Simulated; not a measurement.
# SeNi3B6, r2SCAN: a self-consistent calculation at fixed positions

Program: an electronic-structure code (development build), plane waves with its own PAW datasets. The cell is a known structure type with other elements put in, then strained and with its atoms displaced. It was generated, and needn't be a real material.

## Input

Lengths are in Å, energies in eV and positions fractional. Keys for the starting density, mixing and convergence are left out.

```yaml
crystal:
  lattice:
    - [2.442071, 4.297898, -0.022258]
    - [-2.439388, 4.296348, -0.02614]
    - [-2.436795, 1.406496, 4.389875]
  atoms:
    - { symbol: Se, position: [0.70108, 0.557457, 0.14221] }
    - { symbol: Ni, position: [0.49998, 0.002667, 0.503224] }
    - { symbol: Ni, position: [0.230009, 0.534033, 0.671175] }
    - { symbol: Ni, position: [0.997661, 0.003952, 0.012301] }
    - { symbol: B, position: [0.905745, 0.471377, 0.835741] }
    - { symbol: B, position: [0.623701, 0.035364, 0.867217] }
    - { symbol: B, position: [0.333621, 0.755394, 0.853301] }
    - { symbol: B, position: [0.457907, 0.737047, 0.343655] }
    - { symbol: B, position: [0.815894, 0.099549, 0.323558] }
    - { symbol: B, position: [0.076602, 0.482138, 0.305591] }
kpoints:
  mp_grid: { grid: [5, 5, 4], shift: [0.0, 0.5, 0.5] }
magnetization:
  spin_polarized: false
scf:
  occupations: { method: methfessel_paxton, width: 0.2414 }
  lower_state_search: "off"
hamiltonian:
  pseudopotentials: { kind: paw }
  xc: r2scan
basis:
  ecutwfc: 500
```

## Result

- Free energy: -23937.7609 eV per cell, -2393.7761 eV per atom (its zero depends on the PAW datasets)
- Energy extrapolated to zero smearing: -23937.7588 eV per cell
- Valence electrons: 88
- k-points at the start of the run: 50
- Spin: not polarised

Electrons near each atom are the smooth valence density's integral over a sphere (radii in Å: Se 1.40, Ni 1.38, B 1.15). The spheres may overlap, only waves up to 11 Å⁻¹ are summed, and the values aren't ionic charges.

| Atom | Electrons |
|---|---|
| Se 1 | 17.11 |
| Ni 2 | 18.63 |
| Ni 3 | 18.41 |
| Ni 4 | 18.86 |
| B 5 | 3.17 |
| B 6 | 3.15 |
| B 7 | 3.18 |
| B 8 | 3.19 |
| B 9 | 3.27 |
| B 10 | 3.10 |

Long-wave Fourier components of the smooth valence density, as its integral over the cell times exp(-iG·r), in electrons:

| h k l | d, Å | Re | Im |
|---|---|---|---|
| 0 0 1 | 4.400 | 1.65 | 2.15 |
| 1 1 0 | 4.100 | 0.43 | 1.85 |
| 1 0 0 | 4.037 | -2.04 | -1.85 |
| 0 1 1 | 4.032 | 0.07 | -3.19 |
| 1 1 1 | 3.582 | 6.07 | -15.3 |
| 0 1 0 | 3.581 | 3.51 | 8.13 |
| 1 0 -1 | 3.578 | 4.24 | 12.4 |
| 1 1 -1 | 2.632 | 42.5 | -12.1 |
| 1 0 1 | 2.600 | 40.5 | 14.0 |
| 0 1 2 | 2.596 | 39.1 | 14.1 |
| 2 1 0 | 2.471 | 43.3 | 2.88 |
| 1 2 1 | 2.470 | 42.8 | 2.44 |
| 1 -1 -1 | 2.441 | 42.9 | 0.18 |
| 0 1 -1 | 2.248 | 0.23 | 4.75 |

This state isn't known to be the ground state.
